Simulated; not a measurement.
# Ru4Lu4Si4, BLYP with spin-orbit coupling: a self-consistent calculation at fixed positions

Program: an electronic-structure code (development build), plane waves with its own PAW datasets. The cell is a known structure type with other elements put in, at an estimated volume. It was generated, and needn't be a real material.

## Input

Lengths are in Å, energies in eV and positions fractional. Keys for the starting density, mixing and convergence are left out.

```yaml
crystal:
  lattice:
    - [6.660025, 0.0, 0.0]
    - [0.0, 4.141452, 0.0]
    - [0.0, 0.0, 7.448396]
  atoms:
    - { symbol: Ru, position: [0.34135, 0.25, 0.43765] }
    - { symbol: Ru, position: [0.15865, 0.75, 0.93765] }
    - { symbol: Ru, position: [0.84135, 0.25, 0.06235] }
    - { symbol: Ru, position: [0.65865, 0.75, 0.56235] }
    - { symbol: Lu, position: [0.99114, 0.25, 0.6864] }
    - { symbol: Lu, position: [0.50886, 0.75, 0.1864] }
    - { symbol: Lu, position: [0.49114, 0.25, 0.8136] }
    - { symbol: Lu, position: [0.00886, 0.75, 0.3136] }
    - { symbol: Si, position: [0.206, 0.25, 0.1151] }
    - { symbol: Si, position: [0.294, 0.75, 0.6151] }
    - { symbol: Si, position: [0.706, 0.25, 0.3849] }
    - { symbol: Si, position: [0.794, 0.75, 0.8849] }
kpoints:
  mp_grid: { grid: [3, 4, 3], shift: [0.5, 0.0, 0.5] }
magnetization:
  noncollinear: true
  spin_orbit: true
scf:
  occupations: { method: fermi_dirac }
hamiltonian:
  pseudopotentials: { kind: paw_fr }
  xc: blyp
basis:
  ecutwfc: 420
```

## Result

- Free energy: -85235.8797 eV per cell, -7102.9900 eV per atom (its zero depends on the PAW datasets)
- Energy extrapolated to zero smearing: -85235.7479 eV per cell
- Valence electrons: 180
- k-points at the start of the run: 12
- Spin: spinor wavefunctions, with every site's spin moment under 0.01 μB

Electrons near each atom are the smooth valence density's integral over a sphere (radii in Å: Ru 1.40, Lu 1.40, Si 1.40). The spheres may overlap, only waves up to 11 Å⁻¹ are summed, and the values aren't ionic charges.

| Atom | Electrons |
|---|---|
| Ru 1 | 15.37 |
| Ru 2 | 15.37 |
| Ru 3 | 15.37 |
| Ru 4 | 15.37 |
| Lu 5 | 23.03 |
| Lu 6 | 23.03 |
| Lu 7 | 23.03 |
| Lu 8 | 23.03 |
| Si 9 | 3.77 |
| Si 10 | 3.77 |
| Si 11 | 3.77 |
| Si 12 | 3.77 |

Long-wave Fourier components of the smooth valence density, as its integral over the cell times exp(-iG·r), in electrons:

| h k l | d, Å | Re | Im |
|---|---|---|---|
| 1 0 1 | 4.965 | -4.49 | 0.00 |
| 1 0 -1 | 4.965 | -4.49 | 0.00 |
| 0 0 2 | 3.724 | -20.2 | 0.00 |
| 0 1 1 | 3.620 | 48.1 | 0.00 |
| 0 1 -1 | 3.620 | -48.1 | 0.00 |
| 2 0 0 | 3.330 | 49.9 | 0.00 |
| 1 0 2 | 3.251 | 22.3 | 0.00 |
| 1 0 -2 | 3.251 | -22.3 | 0.00 |
| 1 1 1 | 3.180 | 26.5 | 0.00 |
| 1 1 -1 | 3.180 | 26.5 | 0.00 |
| 1 -1 1 | 3.180 | -26.5 | 0.00 |
| 1 -1 -1 | 3.180 | -26.5 | 0.00 |
| 2 0 1 | 3.040 | 4.89 | 0.00 |
| 2 0 -1 | 3.040 | -4.89 | 0.00 |

This state isn't known to be the ground state.
